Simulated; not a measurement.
# Co2Cr4Au8, r2SCAN: a self-consistent calculation at fixed positions

Program: an electronic-structure code (development build), plane waves with its own PAW datasets. The cell is a known structure type with other elements put in, at an estimated volume. It was generated, and needn't be a real material.

## Input

Lengths are in Å, energies in eV and positions fractional. Keys for the starting density, mixing and convergence are left out.

```yaml
crystal:
  lattice:
    - [0.0, 4.779737, 4.779737]
    - [4.779737, 0.0, 4.779737]
    - [4.779737, 4.779737, 0.0]
  atoms:
    - { symbol: Co, position: [0.0, 0.0, 0.0] }
    - { symbol: Co, position: [0.25, 0.25, 0.25] }
    - { symbol: Cr, position: [0.625, 0.625, 0.625] }
    - { symbol: Cr, position: [0.125, 0.625, 0.625] }
    - { symbol: Cr, position: [0.625, 0.625, 0.125] }
    - { symbol: Cr, position: [0.625, 0.125, 0.625] }
    - { symbol: Au, position: [0.3821, 0.3821, 0.3821] }
    - { symbol: Au, position: [0.3963, 0.8679, 0.8679] }
    - { symbol: Au, position: [0.3821, 0.3821, 0.8537] }
    - { symbol: Au, position: [0.8679, 0.3963, 0.8679] }
    - { symbol: Au, position: [0.8537, 0.3821, 0.3821] }
    - { symbol: Au, position: [0.8679, 0.8679, 0.8679] }
    - { symbol: Au, position: [0.3821, 0.8537, 0.3821] }
    - { symbol: Au, position: [0.8679, 0.8679, 0.3963] }
kpoints:
  mp_grid: { grid: [3, 3, 3], shift: [0.0, 0.0, 0.0] }
magnetization:
  spin_polarized: false
scf:
  occupations: { method: tetrahedron }
  lower_state_search: "off"
hamiltonian:
  pseudopotentials: { kind: paw }
  xc: r2scan
basis:
  ecutwfc: 500
```

## Result

- Free energy: -129078.1964 eV per cell, -9219.8712 eV per atom (its zero depends on the PAW datasets)
- Valence electrons: 242
- k-points at the start of the run: 4
- Spin: not polarised

Electrons near each atom are the smooth valence density's integral over a sphere (radii in Å: Co 1.39, Cr 1.40, Au 1.40). The spheres may overlap, only waves up to 11 Å⁻¹ are summed, and the values aren't ionic charges.

| Atom | Electrons |
|---|---|
| Co 1 | 17.85 |
| Co 2 | 17.85 |
| Cr 3 | 14.48 |
| Cr 4 | 14.48 |
| Cr 5 | 14.48 |
| Cr 6 | 14.48 |
| Au 7 | 18.37 |
| Au 8 | 18.37 |
| Au 9 | 18.37 |
| Au 10 | 18.37 |
| Au 11 | 18.37 |
| Au 12 | 18.37 |
| Au 13 | 18.37 |
| Au 14 | 18.37 |

Long-wave Fourier components of the smooth valence density, as its integral over the cell times exp(-iG·r), in electrons:

| h k l | d, Å | Re | Im |
|---|---|---|---|
| 0 0 1 | 5.519 | -8.07 | 8.07 |
| 0 1 0 | 5.519 | -8.07 | 8.07 |
| 1 0 0 | 5.519 | -8.07 | 8.07 |
| 1 1 1 | 5.519 | -8.07 | -8.07 |
| 0 1 -1 | 3.380 | 27.5 | 0.00 |
| 1 0 -1 | 3.380 | 27.5 | 0.00 |
| 1 1 2 | 3.380 | 27.5 | 0.00 |
| 1 2 1 | 3.380 | 27.5 | 0.00 |
| 1 -1 0 | 3.380 | 27.5 | 0.00 |
| 2 1 1 | 3.380 | 27.5 | 0.00 |
| 0 1 2 | 2.882 | 23.8 | 23.8 |
| 0 2 1 | 2.882 | 23.8 | 23.8 |
| 1 0 2 | 2.882 | 23.8 | 23.8 |
| 1 1 -1 | 2.882 | 23.8 | -23.8 |

This state isn't known to be the ground state.
